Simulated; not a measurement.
# Bi4Pt6S4, r2SCAN: a self-consistent calculation at fixed positions

Program: an electronic-structure code (development build), plane waves with its own PAW datasets. The cell is strained, with displaced atoms. It was generated, and needn't be a real material.

## Input

Lengths are in Å, energies in eV and positions fractional. Keys for the starting density, mixing and convergence are left out.

```yaml
crystal:
  lattice:
    - [-4.171422, 4.208642, 4.236647]
    - [4.202287, -4.204868, 4.263739]
    - [4.206396, 4.239843, -4.232874]
  atoms:
    - { symbol: Bi, position: [0.50808, 0.020652, 0.512798] }
    - { symbol: Bi, position: [0.975126, 0.969915, 0.004085] }
    - { symbol: Bi, position: [0.000545, 0.492326, 0.495181] }
    - { symbol: Bi, position: [0.495831, 0.510288, 0.004024] }
    - { symbol: Pt, position: [0.254722, 0.548741, 0.342279] }
    - { symbol: Pt, position: [0.735474, 0.933073, 0.23744] }
    - { symbol: Pt, position: [0.296819, 0.2316, 0.499302] }
    - { symbol: Pt, position: [0.20386, 0.747418, 0.973859] }
    - { symbol: Pt, position: [0.534911, 0.275452, 0.243211] }
    - { symbol: Pt, position: [0.978663, 0.224039, 0.791703] }
    - { symbol: S, position: [0.948024, 0.475564, 0.948197] }
    - { symbol: S, position: [0.999843, 0.989657, 0.544761] }
    - { symbol: S, position: [0.527021, 0.541418, 0.55531] }
    - { symbol: S, position: [0.468006, 0.991452, 0.914238] }
kpoints:
  mp_grid: { grid: [3, 3, 3], shift: [0.0, 0.0, 0.0] }
magnetization:
  spin_polarized: false
scf:
  occupations: { method: fermi_dirac }
  lower_state_search: "off"
hamiltonian:
  pseudopotentials: { kind: paw }
  xc: r2scan
basis:
  ecutwfc: 500
```

## Result

- Free energy: -128488.5745 eV per cell, -9177.7553 eV per atom (its zero depends on the PAW datasets)
- Energy extrapolated to zero smearing: -128488.5178 eV per cell
- Valence electrons: 192
- k-points at the start of the run: 14
- Spin: not polarised

Electrons near each atom are the smooth valence density's integral over a sphere (radii in Å: Bi 1.40, Pt 1.40, S 1.32). The spheres may overlap, only waves up to 11 Å⁻¹ are summed, and the values aren't ionic charges.

| Atom | Electrons |
|---|---|
| Bi 1 | 12.85 |
| Bi 2 | 12.77 |
| Bi 3 | 12.86 |
| Bi 4 | 12.79 |
| Pt 5 | 17.31 |
| Pt 6 | 17.15 |
| Pt 7 | 17.32 |
| Pt 8 | 17.26 |
| Pt 9 | 17.03 |
| Pt 10 | 17.80 |
| S 11 | 6.31 |
| S 12 | 5.80 |
| S 13 | 5.92 |
| S 14 | 5.35 |

Long-wave Fourier components of the smooth valence density, as its integral over the cell times exp(-iG·r), in electrons:

| h k l | d, Å | Re | Im |
|---|---|---|---|
| 0 1 0 | 6.000 | 0.92 | -17.7 |
| 1 0 0 | 5.995 | -1.97 | -21.0 |
| 0 1 -1 | 5.990 | 0.14 | 22.4 |
| 0 0 1 | 5.984 | -3.24 | -19.8 |
| 1 0 -1 | 5.956 | 6.39 | -18.6 |
| 1 -1 0 | 5.935 | -0.36 | 18.3 |
| 1 1 -1 | 4.250 | 2.90 | -9.12 |
| 1 -1 1 | 4.224 | 2.18 | -5.98 |
| 1 -1 -1 | 4.204 | 5.88 | 2.44 |
| 1 1 0 | 3.475 | 5.60 | 28.3 |
| 1 0 1 | 3.465 | 14.5 | 32.9 |
| 0 2 -1 | 3.463 | -20.0 | 25.6 |
| 0 1 1 | 3.460 | 11.1 | 25.3 |
| 1 1 -2 | 3.456 | -1.39 | -10.8 |

This state isn't known to be the ground state.
